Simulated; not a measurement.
# NdO, r2SCAN: a self-consistent calculation at fixed positions

Program: an electronic-structure code (development build), plane waves with its own PAW datasets. The cell is a known structure type with other elements put in, at an estimated volume. It was generated, and needn't be a real material.

## Input

Lengths are in Å, energies in eV and positions fractional. Keys for the starting density, mixing and convergence are left out.

```yaml
crystal:
  lattice:
    - [0.0, 2.647243, 2.647243]
    - [2.647243, 0.0, 2.647243]
    - [2.647243, 2.647243, 0.0]
  atoms:
    - { symbol: Nd, position: [0.0, 0.0, 0.0] }
    - { symbol: O, position: [0.5, 0.5, 0.5] }
kpoints:
  mp_grid: { grid: [6, 6, 6], shift: [0.0, 0.0, 0.0] }
magnetization:
  spin_polarized: false
scf:
  occupations: { method: fermi_dirac }
  lower_state_search: standard
hamiltonian:
  pseudopotentials: { kind: paw }
  xc: r2scan
basis:
  ecutwfc: 500
```

## Result

- Free energy: -7914.2676 eV per cell, -3957.1338 eV per atom (its zero depends on the PAW datasets)
- Energy extrapolated to zero smearing: -7914.1184 eV per cell
- Valence electrons: 20
- k-points at the start of the run: 112 (the crystal's symmetry wasn't imposed)
- Spin: not polarised

Electrons near each atom are the smooth valence density's integral over a sphere (radii in Å: Nd 1.40, O 0.95). The spheres may overlap, only waves up to 11 Å⁻¹ are summed, and the values aren't ionic charges.

| Atom | Electrons |
|---|---|
| Nd 1 | 11.52 |
| O 2 | 5.59 |

Long-wave Fourier components of the smooth valence density, as its integral over the cell times exp(-iG·r), in electrons:

| h k l | d, Å | Re | Im |
|---|---|---|---|
| 0 0 1 | 3.057 | 2.15 | 0.00 |
| 0 1 0 | 3.057 | 2.17 | 0.00 |
| 1 0 0 | 3.057 | 2.15 | 0.00 |
| 1 1 1 | 3.057 | 2.15 | 0.00 |
| 0 1 1 | 2.647 | 9.69 | 0.00 |
| 1 0 1 | 2.647 | 9.69 | 0.00 |
| 1 1 0 | 2.647 | 9.69 | 0.00 |
| 0 1 -1 | 1.872 | 5.36 | 0.00 |
| 1 0 -1 | 1.872 | 5.37 | 0.00 |
| 1 1 2 | 1.872 | 5.37 | 0.00 |
| 1 2 1 | 1.872 | 5.36 | 0.00 |
| 1 -1 0 | 1.872 | 5.36 | 0.00 |
| 2 1 1 | 1.872 | 5.37 | 0.00 |
| 0 1 2 | 1.596 | -0.51 | 0.00 |

This state isn't known to be the ground state.
